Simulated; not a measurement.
# K2Br6Li, BLYP: a self-consistent calculation at fixed positions

Program: an electronic-structure code (development build), plane waves with its own PAW datasets. The cell is a known structure type with other elements put in, at an estimated volume. It was generated, and needn't be a real material.

## Input

Lengths are in Å, energies in eV and positions fractional. Keys for the starting density, mixing and convergence are left out.

```yaml
crystal:
  lattice:
    - [0.0, 5.393451, 5.393451]
    - [5.393451, 0.0, 5.393451]
    - [5.393451, 5.393451, 0.0]
  atoms:
    - { symbol: K, position: [0.25, 0.25, 0.25] }
    - { symbol: K, position: [0.75, 0.75, 0.75] }
    - { symbol: Br, position: [0.75, 0.25, 0.25] }
    - { symbol: Br, position: [0.25, 0.75, 0.25] }
    - { symbol: Br, position: [0.25, 0.75, 0.75] }
    - { symbol: Br, position: [0.75, 0.25, 0.75] }
    - { symbol: Br, position: [0.25, 0.25, 0.75] }
    - { symbol: Br, position: [0.75, 0.75, 0.25] }
    - { symbol: Li, position: [0.0, 0.0, 0.0] }
kpoints:
  mp_grid: { grid: [3, 3, 3], shift: [0.0, 0.0, 0.0] }
magnetization:
  spin_polarized: false
scf:
  occupations: { method: methfessel_paxton, width: 0.0405 }
  lower_state_search: "off"
hamiltonian:
  pseudopotentials: { kind: paw }
  xc: blyp
basis:
  ecutwfc: 420
```

## Result

- Free energy: -20069.0244 eV per cell, -2229.8916 eV per atom (its zero depends on the PAW datasets)
- Energy extrapolated to zero smearing: -20069.0228 eV per cell
- Valence electrons: 63
- k-points at the start of the run: 4
- Spin: not polarised

Electrons near each atom are the smooth valence density's integral over a sphere (radii in Å: K 1.40, Br 1.40, Li 1.40). The spheres may overlap, only waves up to 11 Å⁻¹ are summed, and the values aren't ionic charges.

| Atom | Electrons |
|---|---|
| K 1 | 7.76 |
| K 2 | 7.76 |
| Br 3 | 5.90 |
| Br 4 | 5.90 |
| Br 5 | 5.90 |
| Br 6 | 5.90 |
| Br 7 | 5.90 |
| Br 8 | 5.90 |
| Li 9 | 2.63 |

Long-wave Fourier components of the smooth valence density, as its integral over the cell times exp(-iG·r), in electrons:

| h k l | d, Å | Re | Im |
|---|---|---|---|
| 0 0 1 | 6.228 | 2.47 | 0.00 |
| 0 1 0 | 6.228 | 2.47 | 0.00 |
| 1 0 0 | 6.228 | 2.47 | 0.00 |
| 1 1 1 | 6.228 | 2.47 | 0.00 |
| 0 1 1 | 5.394 | -1.05 | 0.00 |
| 1 0 1 | 5.394 | -1.05 | 0.00 |
| 1 1 0 | 5.394 | -1.05 | 0.00 |
| 0 1 -1 | 3.814 | 5.90 | 0.00 |
| 1 0 -1 | 3.814 | 5.90 | 0.00 |
| 1 1 2 | 3.814 | 5.90 | 0.00 |
| 1 2 1 | 3.814 | 5.90 | 0.00 |
| 1 -1 0 | 3.814 | 5.90 | 0.00 |
| 2 1 1 | 3.814 | 5.90 | 0.00 |
| 0 1 2 | 3.252 | 1.87 | 0.00 |

This state isn't known to be the ground state.
